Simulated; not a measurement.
# OsO6BaZrCa, r2SCAN: a self-consistent calculation at fixed positions

Program: an electronic-structure code (development build), plane waves with its own PAW datasets. The cell is a stack of two films. It was generated, and needn't be a real material.

## Input

Lengths are in Å, energies in eV and positions fractional. Keys for the starting density, mixing and convergence are left out.

```yaml
crystal:
  lattice:
    - [4.117699, 0.063617, 0.001478]
    - [-0.063617, -4.104483, -0.061897]
    - [0.003357, 0.140553, 9.062043]
  atoms:
    - { symbol: Os, position: [0.136819, 0.900392, 0.104265] }
    - { symbol: O, position: [0.219811, 0.888405, 0.332032] }
    - { symbol: O, position: [0.123697, 0.386859, 0.113271] }
    - { symbol: O, position: [0.692913, 0.82343, 0.121404] }
    - { symbol: Ba, position: [0.646911, 0.30441, 0.334235] }
    - { symbol: O, position: [0.26402, 0.620282, 0.622555] }
    - { symbol: O, position: [0.736297, 0.082258, 0.620835] }
    - { symbol: O, position: [0.26562, 0.130542, 0.827605] }
    - { symbol: Zr, position: [0.229639, 0.104631, 0.628534] }
    - { symbol: Ca, position: [0.721983, 0.575229, 0.842393] }
kpoints:
  mp_grid: { grid: [5, 5, 2], shift: [0.5, 0.5, 0.5] }
magnetization:
  spin_polarized: true
scf:
  occupations: { method: fermi_dirac }
hamiltonian:
  pseudopotentials: { kind: paw }
  xc: r2scan
basis:
  ecutwfc: 500
```

## Result

- Free energy: -26796.7078 eV per cell, -2679.6708 eV per atom (its zero depends on the PAW datasets)
- Energy extrapolated to zero smearing: -26796.6808 eV per cell
- Valence electrons: 84
- k-points at the start of the run: 25
- Spin: collinear
- Total spin moment of the cell: about 2.0 μB

Electrons near each atom are the smooth valence density's integral over a sphere (radii in Å: Os 1.40, O 0.95, Ba 1.40, Zr 1.40, Ca 1.40). The spheres may overlap, only waves up to 11 Å⁻¹ are summed, and the values aren't ionic charges. The spin moments are the program's own, from other spheres that don't overlap.

| Atom | Electrons | Spin moment, μB |
|---|---|---|
| Os 1 | 14.93 | 0.81 |
| O 2 | 5.61 | 0.03 |
| O 3 | 5.67 | 0.25 |
| O 4 | 5.73 | 0.22 |
| Ba 5 | 7.42 | 0.01 |
| O 6 | 5.76 | 0.00 |
| O 7 | 5.78 | 0.00 |
| O 8 | 5.76 | 0.00 |
| Zr 9 | 10.91 | 0.00 |
| Ca 10 | 8.24 | 0.00 |

Long-wave Fourier components of the smooth valence density, as its integral over the cell times exp(-iG·r), in electrons:

| h k l | d, Å | Re | Im |
|---|---|---|---|
| 0 0 1 | 9.059 | 4.84 | -0.69 |
| 0 0 2 | 4.529 | -7.49 | -20.6 |
| 1 0 0 | 4.116 | 5.40 | -14.5 |
| 0 1 0 | 4.102 | 14.1 | 1.81 |
| 0 1 -1 | 3.780 | -8.61 | 12.2 |
| 1 0 1 | 3.748 | 6.51 | -4.30 |
| 1 0 -1 | 3.748 | 7.72 | 5.88 |
| 0 1 1 | 3.694 | 5.43 | 5.02 |
| 0 1 -2 | 3.088 | -3.99 | 13.7 |
| 1 0 2 | 3.046 | -8.14 | -10.0 |
| 1 0 -2 | 3.046 | 14.4 | 9.35 |
| 0 0 3 | 3.020 | -0.11 | -4.12 |
| 0 1 2 | 2.995 | 4.45 | -8.57 |
| 1 -1 0 | 2.951 | 4.38 | -12.2 |

This state isn't known to be the ground state.
